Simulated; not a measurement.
# CoCl2O2H4Si2Y, r2SCAN: a self-consistent calculation at fixed positions

Program: an electronic-structure code (development build), plane waves with its own PAW datasets. The cell is a stack of two films. It was generated, and needn't be a real material.

## Input

Lengths are in Å, energies in eV and positions fractional. Keys for the starting density, mixing and convergence are left out.

```yaml
crystal:
  lattice:
    - [4.808992, -0.014909, -0.014568]
    - [0.161707, -3.646169, -0.015894]
    - [-0.028461, 0.039734, 9.447449]
  atoms:
    - { symbol: Co, position: [0.607449, 0.176277, 0.196608] }
    - { symbol: Cl, position: [0.819776, 0.648066, 0.341953] }
    - { symbol: Cl, position: [0.414976, 0.687188, 0.036152] }
    - { symbol: O, position: [0.890236, 0.158591, 0.049708] }
    - { symbol: O, position: [0.313103, 0.199504, 0.350062] }
    - { symbol: H, position: [0.039044, 0.961834, 0.036975] }
    - { symbol: H, position: [0.739729, 0.451205, 0.595502] }
    - { symbol: H, position: [0.185035, 0.372527, 0.350945] }
    - { symbol: H, position: [0.327864, 0.041228, 0.444498] }
    - { symbol: Si, position: [0.202454, 0.342885, 0.943863] }
    - { symbol: Si, position: [0.193079, 0.340186, 0.739646] }
    - { symbol: "Y", position: [0.709853, 0.85316, 0.839551] }
kpoints:
  mp_grid: { grid: [4, 5, 2], shift: [0.0, 0.0, 0.0] }
magnetization:
  spin_polarized: false
scf:
  occupations: { method: fermi_dirac }
  lower_state_search: "off"
hamiltonian:
  pseudopotentials: { kind: paw }
  xc: r2scan
basis:
  ecutwfc: 500
```

## Result

- Free energy: -13632.1610 eV per cell, -1136.0134 eV per atom (its zero depends on the PAW datasets)
- Energy extrapolated to zero smearing: -13632.0692 eV per cell
- Valence electrons: 66
- k-points at the start of the run: 22
- Spin: not polarised

Electrons near each atom are the smooth valence density's integral over a sphere (radii in Å: Co 1.39, Cl 1.28, O 0.95, H 0.66, Si 1.40, Y 1.40). The spheres may overlap, only waves up to 11 Å⁻¹ are summed, and the values aren't ionic charges.

| Atom | Electrons |
|---|---|
| Co 1 | 16.58 |
| Cl 2 | 6.24 |
| Cl 3 | 6.72 |
| O 4 | 5.89 |
| O 5 | 6.06 |
| H 6 | 1.03 |
| H 7 | 0.50 |
| H 8 | 1.38 |
| H 9 | 0.79 |
| Si 10 | 4.76 |
| Si 11 | 3.51 |
| Y 12 | 8.91 |

Long-wave Fourier components of the smooth valence density, as its integral over the cell times exp(-iG·r), in electrons:

| h k l | d, Å | Re | Im |
|---|---|---|---|
| 0 0 1 | 9.447 | 17.2 | -16.5 |
| 1 0 0 | 4.804 | -11.5 | 12.2 |
| 0 0 2 | 4.723 | -9.21 | 3.81 |
| 1 0 -1 | 4.292 | -8.20 | -3.39 |
| 1 0 1 | 4.272 | 0.98 | 15.3 |
| 0 1 0 | 3.646 | 7.98 | -12.1 |
| 0 1 -1 | 3.411 | 20.6 | 2.68 |
| 0 1 1 | 3.392 | -9.54 | -4.80 |
| 1 0 -2 | 3.377 | 4.30 | -12.5 |
| 1 0 2 | 3.358 | 12.5 | -3.68 |
| 0 0 3 | 3.149 | -1.33 | -0.70 |
| 1 1 0 | 2.973 | -5.03 | 10.2 |
| 0 1 -2 | 2.898 | 5.34 | 9.28 |
| 0 1 2 | 2.874 | -12.5 | 5.11 |

This state isn't known to be the ground state.
